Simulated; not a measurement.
# Sb4Cl20Be, PBE: a self-consistent calculation at fixed positions

Program: an electronic-structure code (development build), plane waves with its own PAW datasets. The cell is a crystal's, with a point defect. It was generated, and needn't be a real material.

## Input

Lengths are in Å, energies in eV and positions fractional. Keys for the starting density, mixing and convergence are left out.

```yaml
crystal:
  lattice:
    - [11.112002, 6.407886, -0.040691]
    - [-3.699548, 6.400175, 0.021695]
    - [-0.033404, 0.007541, 7.892813]
  atoms:
    - { symbol: Sb, position: [0.331719, 0.994887, 0.746806] }
    - { symbol: Sb, position: [0.833793, 0.496342, 0.756826] }
    - { symbol: Sb, position: [0.16788, 0.511979, 0.250301] }
    - { symbol: Sb, position: [0.664448, 0.001583, 0.248676] }
    - { symbol: Cl, position: [0.419042, 0.26635, 0.751551] }
    - { symbol: Cl, position: [0.928292, 0.766209, 0.747915] }
    - { symbol: Cl, position: [0.080403, 0.768608, 0.244537] }
    - { symbol: Cl, position: [0.584597, 0.249659, 0.268354] }
    - { symbol: Cl, position: [0.159473, 0.006443, 0.743058] }
    - { symbol: Cl, position: [0.659583, 0.504636, 0.758282] }
    - { symbol: Cl, position: [0.07927, 0.227154, 0.247011] }
    - { symbol: Cl, position: [0.57728, 0.75773, 0.253264] }
    - { symbol: Cl, position: [0.420545, 0.727223, 0.744905] }
    - { symbol: Cl, position: [0.924872, 0.228794, 0.764253] }
    - { symbol: Cl, position: [0.339268, 0.504754, 0.235786] }
    - { symbol: Cl, position: [0.845153, 0.002658, 0.248367] }
    - { symbol: Cl, position: [0.335839, 0.002358, 0.461201] }
    - { symbol: Cl, position: [0.834043, 0.5091, 0.458218] }
    - { symbol: Cl, position: [0.169375, 0.496503, 0.958989] }
    - { symbol: Cl, position: [0.673292, 0.998653, 0.947903] }
    - { symbol: Cl, position: [0.333646, 0.002511, 0.052876] }
    - { symbol: Cl, position: [0.834052, 0.487205, 0.046278] }
    - { symbol: Cl, position: [0.166993, 0.501407, 0.560649] }
    - { symbol: Cl, position: [0.667664, 0.993884, 0.539852] }
    - { symbol: Be, position: [0.078184, 0.818153, 0.951389] }
kpoints:
  mp_grid: { grid: [2, 3, 3], shift: [0.0, 0.5, 0.5] }
magnetization:
  spin_polarized: false
scf:
  occupations: { method: gaussian, width: 0.0201 }
  lower_state_search: "off"
hamiltonian:
  pseudopotentials: { kind: paw }
  xc: pbe
basis:
  ecutwfc: 420
```

## Result

- Free energy: -47631.5919 eV per cell, -1905.2637 eV per atom (its zero depends on the PAW datasets)
- Energy extrapolated to zero smearing: -47631.5903 eV per cell
- Valence electrons: 202
- k-points at the start of the run: 10
- Spin: not polarised

Electrons near each atom are the smooth valence density's integral over a sphere (radii in Å: Sb 1.40, Cl 1.28, Be 1.31). The spheres may overlap, only waves up to 11 Å⁻¹ are summed, and the values aren't ionic charges.

| Atom | Electrons |
|---|---|
| Sb 1 | 13.49 |
| Sb 2 | 13.43 |
| Sb 3 | 13.50 |
| Sb 4 | 13.71 |
| Cl 5 | 6.23 |
| Cl 6 | 6.21 |
| Cl 7 | 6.30 |
| Cl 8 | 6.36 |
| Cl 9 | 6.29 |
| Cl 10 | 6.26 |
| Cl 11 | 6.20 |
| Cl 12 | 6.36 |
| Cl 13 | 6.23 |
| Cl 14 | 6.23 |
| Cl 15 | 6.30 |
| Cl 16 | 6.21 |
| Cl 17 | 6.28 |
| Cl 18 | 6.22 |
| Cl 19 | 6.25 |
| Cl 20 | 6.21 |
| Cl 21 | 6.20 |
| Cl 22 | 6.26 |
| Cl 23 | 6.20 |
| Cl 24 | 6.27 |
| Be 25 | 1.09 |

Long-wave Fourier components of the smooth valence density, as the integral over the cell of the density times exp(-iG·r), in electrons:

| h k l | d, Å | Re | Im |
|---|---|---|---|
| 1 0 0 | 12.827 | 1.99 | -1.42 |
| 0 0 1 | 7.893 | 2.05 | 0.97 |
| 0 1 0 | 7.392 | 2.40 | 1.87 |
| 1 0 -1 | 6.741 | 2.06 | -0.93 |
| 1 0 1 | 6.703 | 3.32 | 0.69 |
| 2 0 0 | 6.413 | -33.0 | -0.86 |
| 1 -1 0 | 6.408 | -34.4 | 0.40 |
| 1 1 0 | 6.402 | -30.6 | 1.09 |
| 0 1 1 | 5.411 | -1.11 | -2.64 |
| 0 1 -1 | 5.380 | -1.78 | 1.90 |
| 1 -1 -1 | 4.995 | -45.8 | -1.56 |
| 2 0 -1 | 4.993 | 45.5 | 0.41 |
| 1 1 1 | 4.977 | 48.3 | 0.43 |
| 1 1 -1 | 4.967 | -44.6 | -0.45 |

This state isn't known to be the ground state.
